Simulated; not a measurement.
# FeS2Li, revPBE0: a self-consistent calculation at fixed positions

Program: an electronic-structure code (development build), plane waves with its own PAW datasets. The cell is a known structure type with other elements put in, at an estimated volume. It was generated, and needn't be a real material.

## Input

Lengths are in Å, energies in eV and positions fractional. Keys for the starting density, mixing and convergence are left out.

```yaml
crystal:
  lattice:
    - [3.32999794, 0.0, 0.0]
    - [-1.66499897, 2.88386438, 0.0]
    - [0.0, 0.0, 5.56862668]
  atoms:
    - { symbol: Fe, position: [0.0, 0.0, 0.0], spin: 4.0 }
    - { symbol: S, position: [0.3333, 0.6667, 0.25] }
    - { symbol: S, position: [0.6667, 0.3333, 0.75] }
    - { symbol: Li, position: [0.0, 0.0, 0.5] }
kpoints:
  mp_grid: { grid: [6, 6, 3], shift: [0, 0, 0] }
magnetization:
  spin_polarized: true
scf:
  occupations: { method: fermi_dirac }
hamiltonian:
  pseudopotentials: { kind: paw }
  xc: revpbe0
basis:
  ecutwfc: 420
```

## Result

- Free energy: -6499.1119 eV per cell, -1624.7780 eV per atom (its zero depends on the PAW datasets)
- Energy extrapolated to zero smearing: -6499.1113 eV per cell
- Valence electrons: 31
- k-points at the start of the run: 34
- Spin: collinear
- Total spin moment of the cell: about 5.0 μB

Electrons near each atom are the smooth valence density's integral over a sphere (radii in Å: Fe 1.40, S 1.32, Li 1.40). The spheres may overlap, only waves up to 11 Å⁻¹ are summed, and the values aren't ionic charges. The spin moments are the program's own, from other spheres that don't overlap.

| Atom | Electrons | Spin moment, μB |
|---|---|---|
| Fe 1 | 15.53 | 3.93 |
| S 2 | 5.60 | 0.33 |
| S 3 | 5.60 | 0.33 |
| Li 4 | 3.42 | 0.03 |

Long-wave Fourier components of the smooth valence density, as its integral over the cell times exp(-iG·r), in electrons:

| h k l | d, Å | Re | Im |
|---|---|---|---|
| 0 0 1 | 5.569 | 11.6 | 0.00 |
| 1 0 0 | 2.884 | 10.3 | 0.00 |
| 0 1 0 | 2.884 | 10.3 | 0.00 |
| 1 -1 0 | 2.884 | 10.3 | 0.00 |
| 0 0 2 | 2.784 | 7.83 | 0.00 |
| 0 1 1 | 2.561 | 11.8 | 0.00 |
| 0 1 -1 | 2.561 | 5.08 | 0.00 |
| 1 0 1 | 2.561 | 5.08 | 0.00 |
| 1 0 -1 | 2.561 | 11.8 | 0.00 |
| 1 -1 1 | 2.561 | 11.8 | 0.00 |
| 1 -1 -1 | 2.561 | 5.08 | 0.00 |
| 0 1 2 | 2.003 | 10.7 | 0.00 |
| 0 1 -2 | 2.003 | 10.6 | 0.00 |
| 1 0 2 | 2.003 | 10.6 | 0.00 |

This state isn't known to be the ground state. A hybrid can settle in a wrong state on a partly filled d or f shell, so these values are doubtful.
